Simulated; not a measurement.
# F6Be3, r2SCAN: a self-consistent calculation at fixed positions

Program: an electronic-structure code (development build), plane waves with its own PAW datasets. The cell is a crystal's, with a point defect. It was generated, and needn't be a real material.

## Input

Lengths are in Å, energies in eV and positions fractional. Keys for the starting density, mixing and convergence are left out.

```yaml
crystal:
  lattice:
    - [2.237869, 3.985471, -0.032083]
    - [-2.325681, 4.036169, 0.030979]
    - [-0.06903, -0.000698, 4.987187]
  atoms:
    - { symbol: F, position: [0.458246, 0.871716, 0.176797] }
    - { symbol: F, position: [0.731749, 0.392643, 0.550115] }
    - { symbol: F, position: [0.883357, 0.686755, 0.890686] }
    - { symbol: F, position: [0.289855, 0.112466, 0.809765] }
    - { symbol: F, position: [0.097542, 0.598679, 0.392882] }
    - { symbol: Be, position: [0.594876, 0.275673, 0.129162] }
    - { symbol: F, position: [0.454984, 0.511155, 0.344157] }
    - { symbol: Be, position: [0.030309, 0.44983, 0.670462] }
    - { symbol: Be, position: [0.502612, 0.014099, 0.993588] }
kpoints:
  mp_grid: { grid: [5, 5, 4], shift: [0.5, 0.5, 0.5] }
magnetization:
  spin_polarized: false
scf:
  occupations: { method: fermi_dirac }
  lower_state_search: "off"
hamiltonian:
  pseudopotentials: { kind: paw }
  xc: r2scan
basis:
  ecutwfc: 500
```

## Result

- Free energy: -5128.1828 eV per cell, -569.7981 eV per atom (its zero depends on the PAW datasets)
- Energy extrapolated to zero smearing: -5128.1175 eV per cell
- Valence electrons: 48
- k-points at the start of the run: 50
- Spin: not polarised

Electrons near each atom are the smooth valence density's integral over a sphere (radii in Å: F 0.96, Be 1.31). The spheres may overlap, only waves up to 11 Å⁻¹ are summed, and the values aren't ionic charges.

| Atom | Electrons |
|---|---|
| F 1 | 6.96 |
| F 2 | 6.86 |
| F 3 | 6.85 |
| F 4 | 6.98 |
| F 5 | 6.84 |
| Be 6 | 3.23 |
| F 7 | 7.02 |
| Be 8 | 5.45 |
| Be 9 | 9.43 |

Long-wave Fourier components of the smooth valence density, as its integral over the cell times exp(-iG·r), in electrons:

| h k l | d, Å | Re | Im |
|---|---|---|---|
| 0 0 1 | 4.986 | -2.89 | -2.70 |
| 1 1 0 | 4.010 | -6.69 | -2.86 |
| 0 1 0 | 4.003 | -8.97 | 5.13 |
| 1 0 0 | 3.928 | -5.14 | -2.16 |
| 0 1 1 | 3.159 | 20.2 | 9.32 |
| 1 1 -1 | 3.126 | -15.1 | 5.61 |
| 1 1 1 | 3.124 | -9.42 | -9.61 |
| 1 0 -1 | 3.122 | 2.37 | -9.72 |
| 0 1 -1 | 3.086 | 6.08 | -0.08 |
| 1 0 1 | 3.050 | -4.41 | 6.75 |
| 0 0 2 | 2.493 | -2.12 | 10.0 |
| 1 2 0 | 2.329 | -13.5 | -13.2 |
| 2 1 0 | 2.285 | -5.03 | 13.0 |
| 1 -1 0 | 2.281 | -3.73 | -8.73 |

This state isn't known to be the ground state.
